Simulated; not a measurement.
# NiO2H2, a composed functional: a self-consistent calculation at fixed positions

Program: an electronic-structure code (development build), plane waves with its own PAW datasets. The cell is a slab in vacuum. It was generated, and needn't be a real material.

## Input

Lengths are in Å, energies in eV and positions fractional. Keys for the starting density, mixing and convergence are left out.

```yaml
crystal:
  lattice:
    - [5.463945, 0.0, 0.0]
    - [-0.055648, 4.630811, 0.0]
    - [0.0, 0.0, 14.513525]
  atoms:
    - { symbol: Ni, position: [0.751434, 0.007256, 0.05099], spin: 2.0 }
    - { symbol: O, position: [0.429961, 0.223087, 0.051214] }
    - { symbol: O, position: [0.09739, 0.781753, 0.056001] }
    - { symbol: H, position: [0.421766, 0.442505, 0.053131] }
    - { symbol: H, position: [0.085477, 0.546689, 0.046451] }
kpoints:
  mp_grid: { grid: [4, 4, 1], shift: [0.0, 0.0, 0.0] }
magnetization:
  spin_polarized: true
scf:
  occupations: { method: methfessel_paxton, width: 0.1864 }
hamiltonian:
  pseudopotentials: { kind: paw }
  xc: { exchange: { rpbe: 0.62, slater: 0.38 }, correlation: lda }
basis:
  ecutwfc: 420
```

## Result

- Free energy: -7002.0091 eV per cell, -1400.4018 eV per atom (its zero depends on the PAW datasets)
- Energy extrapolated to zero smearing: -7002.0141 eV per cell
- Valence electrons: 32
- k-points at the start of the run: 10
- Spin: collinear
- Total spin moment of the cell: about 2.0 μB

Electrons near each atom are the smooth valence density's integral over a sphere (radii in Å: Ni 1.38, O 0.95, H 0.66). The spheres may overlap, only waves up to 11 Å⁻¹ are summed, and the values aren't ionic charges. The spin moments are the program's own, from other spheres that don't overlap.

| Atom | Electrons | Spin moment, μB |
|---|---|---|
| Ni 1 | 16.85 | 1.32 |
| O 2 | 5.64 | 0.11 |
| O 3 | 5.55 | 0.12 |
| H 4 | 0.93 | 0.00 |
| H 5 | 0.78 | 0.00 |

Long-wave Fourier components of the smooth valence density, as its integral over the cell times exp(-iG·r), in electrons:

| h k l | d, Å | Re | Im |
|---|---|---|---|
| 0 0 1 | 14.514 | 29.8 | -10.1 |
| 0 0 2 | 7.257 | 23.9 | -18.3 |
| 1 0 0 | 5.464 | -0.36 | 9.61 |
| 1 0 1 | 5.113 | 2.54 | 9.09 |
| 1 0 -1 | 5.113 | -3.28 | 9.07 |
| 0 0 3 | 4.838 | 15.6 | -23.2 |
| 0 1 0 | 4.631 | 16.3 | -0.78 |
| 0 1 1 | 4.412 | 15.2 | -5.89 |
| 0 1 -1 | 4.412 | 15.4 | 4.32 |
| 1 0 2 | 4.365 | 5.02 | 7.63 |
| 1 0 -2 | 4.365 | -5.82 | 7.55 |
| 0 1 2 | 3.904 | 12.2 | -10.2 |
| 0 1 -2 | 3.904 | 12.6 | 8.57 |
| 0 0 4 | 3.628 | 6.67 | -24.5 |

This state isn't known to be the ground state.
